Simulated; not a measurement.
# Ba2Zn2C2F2, a composed functional: a self-consistent calculation at fixed positions

Program: an electronic-structure code (development build), plane waves with its own PAW datasets. The cell is a known structure type with other elements put in, at an estimated volume. It was generated, and needn't be a real material.

## Input

Lengths are in Å, energies in eV and positions fractional. Keys for the starting density, mixing and convergence are left out.

```yaml
crystal:
  lattice:
    - [3.917352, 0.0, 0.0]
    - [0.0, 3.917352, 0.0]
    - [0.0, 0.0, 8.913632]
  atoms:
    - { symbol: Ba, position: [0.25, 0.25, 0.33177] }
    - { symbol: Ba, position: [0.75, 0.75, 0.66823] }
    - { symbol: Zn, position: [0.25, 0.75, 0.0] }
    - { symbol: Zn, position: [0.75, 0.25, 0.0] }
    - { symbol: C, position: [0.75, 0.75, 0.1491] }
    - { symbol: C, position: [0.25, 0.25, 0.8509] }
    - { symbol: F, position: [0.25, 0.75, 0.5] }
    - { symbol: F, position: [0.75, 0.25, 0.5] }
kpoints:
  mp_grid: { grid: [5, 5, 2], shift: [0.0, 0.0, 0.5] }
magnetization:
  spin_polarized: false
scf:
  occupations: { method: fermi_dirac }
  lower_state_search: "off"
hamiltonian:
  pseudopotentials: { kind: paw }
  xc:
    exchange: { pbe: { weight: 1.0, kappa: 0.985, mu: 0.2547 } }
    correlation: pbe
basis:
  ecutwfc: 420
```

## Result

- Free energy: -20781.9481 eV per cell, -2597.7435 eV per atom (its zero depends on the PAW datasets)
- Energy extrapolated to zero smearing: -20781.8758 eV per cell
- Valence electrons: 66
- k-points at the start of the run: 6
- Spin: not polarised

Electrons near each atom are the smooth valence density's integral over a sphere (radii in Å: Ba 1.40, Zn 1.40, C 1.06, F 0.96). The spheres may overlap, only waves up to 11 Å⁻¹ are summed, and the values aren't ionic charges.

| Atom | Electrons |
|---|---|
| Ba 1 | 7.46 |
| Ba 2 | 7.46 |
| Zn 3 | 11.25 |
| Zn 4 | 11.25 |
| C 5 | 3.35 |
| C 6 | 3.35 |
| F 7 | 6.78 |
| F 8 | 6.78 |

Long-wave Fourier components of the smooth valence density, as its integral over the cell times exp(-iG·r), in electrons:

| h k l | d, Å | Re | Im |
|---|---|---|---|
| 0 0 1 | 8.914 | 5.22 | 0.00 |
| 0 0 2 | 4.457 | 24.5 | 0.00 |
| 0 1 1 | 3.586 | -3.45 | 0.00 |
| 0 1 -1 | 3.586 | 3.45 | 0.00 |
| 1 0 1 | 3.586 | -3.45 | 0.00 |
| 1 0 -1 | 3.586 | 3.45 | 0.00 |
| 0 0 3 | 2.971 | 8.03 | 0.00 |
| 0 1 2 | 2.942 | 10.1 | 0.00 |
| 0 1 -2 | 2.942 | -10.1 | 0.00 |
| 1 0 2 | 2.942 | 10.1 | 0.00 |
| 1 0 -2 | 2.942 | -10.1 | 0.00 |
| 1 1 0 | 2.770 | 16.5 | 0.00 |
| 1 -1 0 | 2.770 | -16.5 | 0.00 |
| 1 1 1 | 2.645 | 5.69 | 0.00 |

This state isn't known to be the ground state.
